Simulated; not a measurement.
# Te2Au2Rb2, a composed functional: a self-consistent calculation at fixed positions

Program: an electronic-structure code (development build), plane waves with its own PAW datasets. The cell matches entry 1510283 of the Crystallography Open Database, at 1.005 times its volume per atom.

## Input

Lengths are in Å, energies in eV and positions fractional. Keys for the starting density, mixing and convergence are left out.

```yaml
crystal:
  lattice:
    - [5.946153, 0.0, 0.0]
    - [0.0, 5.086685, 0.0]
    - [0.0, 0.0, 7.217323]
  atoms:
    - { symbol: Te, position: [0.25, 0.0, 0.2965] }
    - { symbol: Te, position: [0.75, 0.0, 0.7035] }
    - { symbol: Au, position: [0.0, 0.0, 0.0] }
    - { symbol: Au, position: [0.5, 0.0, 0.0] }
    - { symbol: Rb, position: [0.25, 0.5, 0.7073] }
    - { symbol: Rb, position: [0.75, 0.5, 0.2927] }
kpoints:
  mp_grid: { grid: [2, 2, 2], shift: [0, 0, 0] }
magnetization:
  spin_polarized: false
scf:
  occupations: { method: methfessel_paxton, width: 0.027 }
hamiltonian:
  pseudopotentials: { kind: paw }
  xc:
    exchange: hjs_pbesol
    correlation: pbesol
    exx: { coeff: 0.291, omega: 0.168 }
basis:
  ecutwfc: 420
```

## Result

The hybrid ran on the mesh above. Its free energy and density were then corrected to a 3×4×3 mesh, by adding the change that a PBEsol run showed between the two meshes.

- Free energy: -46445.7619 eV per cell, -7740.9603 eV per atom (its zero depends on the PAW datasets)
- Valence electrons: 88
- k-points at the start of the run: 8
- Spin: not polarised

Electrons near each atom are the smooth valence density's integral over a sphere (radii in Å: Te 1.40, Au 1.40, Rb 1.40). The spheres may overlap, only waves up to 11 Å⁻¹ are summed, and the values aren't ionic charges.

| Atom | Electrons |
|---|---|
| Te 1 | 14.20 |
| Te 2 | 14.20 |
| Au 3 | 17.91 |
| Au 4 | 17.91 |
| Rb 5 | 7.45 |
| Rb 6 | 7.45 |

Long-wave Fourier components of the smooth valence density, as its integral over the cell times exp(-iG·r), in electrons:

| h k l | d, Å | Re | Im |
|---|---|---|---|
| 0 0 1 | 7.217 | 22.4 | 0.00 |
| 0 1 0 | 5.087 | 44.8 | 0.00 |
| 1 0 1 | 4.589 | -12.2 | 0.00 |
| 1 0 -1 | 4.589 | 12.2 | 0.00 |
| 0 1 1 | 4.158 | 25.5 | 0.00 |
| 0 1 -1 | 4.158 | 25.5 | 0.00 |
| 0 0 2 | 3.609 | -0.08 | 0.00 |
| 1 1 1 | 3.407 | -29.1 | 0.00 |
| 1 1 -1 | 3.407 | 29.1 | 0.00 |
| 1 -1 1 | 3.407 | -29.1 | 0.00 |
| 1 -1 -1 | 3.407 | 29.1 | 0.00 |
| 1 0 2 | 3.085 | 6.34 | 0.00 |
| 1 0 -2 | 3.085 | -6.34 | 0.00 |
| 2 0 0 | 2.973 | -3.60 | 0.00 |

This state isn't known to be the ground state.
